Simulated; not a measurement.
# Pt4Al4Cs2, HSE06: a self-consistent calculation at fixed positions

Program: an electronic-structure code (development build), plane waves with its own PAW datasets. The cell is a known structure type with other elements put in, at an estimated volume. It was generated, and needn't be a real material.

## Input

Lengths are in Å, energies in eV and positions fractional. Keys for the starting density, mixing and convergence are left out.

```yaml
crystal:
  lattice:
    - [4.429841, 0.0, 0.0]
    - [0.0, 4.429841, 0.0]
    - [0.0, 0.0, 10.39207]
  atoms:
    - { symbol: Pt, position: [0.0, 0.0, 0.0] }
    - { symbol: Pt, position: [0.5, 0.5, 0.0] }
    - { symbol: Al, position: [0.0, 0.0, 0.5] }
    - { symbol: Al, position: [0.5, 0.5, 0.5] }
    - { symbol: Pt, position: [0.0, 0.5, 0.376] }
    - { symbol: Pt, position: [0.5, 0.0, 0.624] }
    - { symbol: Al, position: [0.0, 0.5, 0.131] }
    - { symbol: Al, position: [0.5, 0.0, 0.869] }
    - { symbol: Cs, position: [0.0, 0.5, 0.744] }
    - { symbol: Cs, position: [0.5, 0.0, 0.256] }
kpoints:
  mp_grid: { grid: [3, 3, 1], shift: [0, 0, 0] }
magnetization:
  spin_polarized: false
scf:
  occupations: { method: fermi_dirac }
hamiltonian:
  pseudopotentials: { kind: paw }
  xc: hse06
basis:
  ecutwfc: 420
```

## Result

The hybrid ran on the mesh above. Its free energy and density were then corrected to a 4×4×2 mesh, by adding the change that a PBE run showed between the two meshes.

- Free energy: -63607.5047 eV per cell, -6360.7505 eV per atom (its zero depends on the PAW datasets)
- Valence electrons: 102
- k-points at the start of the run: 3
- Spin: not polarised

Electrons near each atom are the smooth valence density's integral over a sphere (radii in Å: Pt 1.40, Al 1.40, Cs 1.40). The spheres may overlap, only waves up to 11 Å⁻¹ are summed, and the values aren't ionic charges.

| Atom | Electrons |
|---|---|
| Pt 1 | 17.02 |
| Pt 2 | 17.02 |
| Al 3 | 2.23 |
| Al 4 | 2.23 |
| Pt 5 | 17.21 |
| Pt 6 | 17.21 |
| Al 7 | 2.27 |
| Al 8 | 2.27 |
| Cs 9 | 6.79 |
| Cs 10 | 6.79 |

Long-wave Fourier components of the smooth valence density, as its integral over the cell times exp(-iG·r), in electrons:

| h k l | d, Å | Re | Im |
|---|---|---|---|
| 0 0 1 | 10.392 | 7.67 | 0.00 |
| 0 0 2 | 5.196 | 21.8 | 0.00 |
| 0 1 1 | 4.075 | 0.00 | 11.3 |
| 0 1 -1 | 4.075 | 0.00 | -11.3 |
| 1 0 1 | 4.075 | 0.00 | -11.3 |
| 1 0 -1 | 4.075 | 0.00 | 11.3 |
| 0 0 3 | 3.464 | 39.6 | 0.00 |
| 0 1 2 | 3.371 | 0.00 | -22.0 |
| 0 1 -2 | 3.371 | 0.00 | 22.0 |
| 1 0 2 | 3.371 | 0.00 | 22.0 |
| 1 0 -2 | 3.371 | 0.00 | -22.0 |
| 1 1 0 | 3.132 | -6.69 | 0.00 |
| 1 -1 0 | 3.132 | -6.69 | 0.00 |
| 1 1 1 | 2.999 | 35.9 | 0.00 |

This state isn't known to be the ground state.
